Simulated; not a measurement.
# Ba2Gd2Cu2Se6, a composed functional: a self-consistent calculation at fixed positions

Program: an electronic-structure code (development build), plane waves with its own PAW datasets. The cell matches entry 4320316 of the Crystallography Open Database, at 0.992 times its volume per atom.

## Input

Lengths are in Å, energies in eV and positions fractional. Keys for the starting density, mixing and convergence are left out.

```yaml
crystal:
  lattice:
    - [4.172945, 0.0, 0.0]
    - [2.086472, -6.928561, 0.0]
    - [0.0, 0.0, -10.641264]
  atoms:
    - { symbol: Ba, position: [0.74636, 0.50728, 0.75] }
    - { symbol: Ba, position: [0.25364, 0.49272, 0.25] }
    - { symbol: Gd, position: [0.0, 0.0, 0.0] }
    - { symbol: Gd, position: [0.0, 0.0, 0.5] }
    - { symbol: Cu, position: [0.46756, 0.06488, 0.75] }
    - { symbol: Cu, position: [0.53244, 0.93512, 0.25] }
    - { symbol: Se, position: [0.36362, 0.27276, 0.93771] }
    - { symbol: Se, position: [0.63638, 0.72724, 0.43771] }
    - { symbol: Se, position: [0.63638, 0.72724, 0.06229] }
    - { symbol: Se, position: [0.36362, 0.27276, 0.56229] }
    - { symbol: Se, position: [0.06933, 0.86134, 0.75] }
    - { symbol: Se, position: [0.93067, 0.13866, 0.25] }
kpoints:
  mp_grid: { grid: [5, 3, 2], shift: [0.5, 0.0, 0.0] }
magnetization:
  spin_polarized: false
scf:
  occupations: { method: fermi_dirac }
  lower_state_search: "off"
hamiltonian:
  pseudopotentials: { kind: paw }
  xc:
    exchange: { pbe: { weight: 1.0, kappa: 1.26, mu: 0.1305 } }
    correlation: pbe
basis:
  ecutwfc: 420
```

## Result

- Free energy: -75899.6473 eV per cell, -6324.9706 eV per atom (its zero depends on the PAW datasets)
- Energy extrapolated to zero smearing: -75898.7673 eV per cell
- Valence electrons: 190
- k-points at the start of the run: 16
- Spin: not polarised

Electrons near each atom are the smooth valence density's integral over a sphere (radii in Å: Ba 1.40, Gd 1.40, Cu 1.40, Se 1.40). The spheres may overlap, only waves up to 11 Å⁻¹ are summed, and the values aren't ionic charges.

| Atom | Electrons |
|---|---|
| Ba 1 | 7.35 |
| Ba 2 | 7.35 |
| Gd 3 | 15.82 |
| Gd 4 | 15.82 |
| Cu 5 | 18.56 |
| Cu 6 | 18.56 |
| Se 7 | 15.08 |
| Se 8 | 15.08 |
| Se 9 | 15.08 |
| Se 10 | 15.08 |
| Se 11 | 15.15 |
| Se 12 | 15.15 |

Long-wave Fourier components of the smooth valence density, as its integral over the cell times exp(-iG·r), in electrons:

| h k l | d, Å | Re | Im |
|---|---|---|---|
| 0 1 0 | 6.929 | 59.6 | 0.00 |
| 0 1 1 | 5.806 | 13.0 | 0.00 |
| 0 1 -1 | 5.806 | -13.0 | 0.00 |
| 0 0 2 | 5.321 | -6.80 | 0.00 |
| 0 1 2 | 4.220 | -14.7 | 0.00 |
| 0 1 -2 | 4.220 | -14.7 | 0.00 |
| 1 0 0 | 3.996 | -16.5 | 0.00 |
| 1 1 0 | 3.996 | -16.5 | 0.00 |
| 1 0 1 | 3.741 | 21.6 | 0.00 |
| 1 0 -1 | 3.741 | -21.6 | 0.00 |
| 1 1 1 | 3.741 | -21.6 | 0.00 |
| 1 1 -1 | 3.741 | 21.6 | 0.00 |
| 0 2 0 | 3.464 | 3.43 | 0.00 |
| 0 2 1 | 3.294 | -5.05 | 0.00 |

This state isn't known to be the ground state.
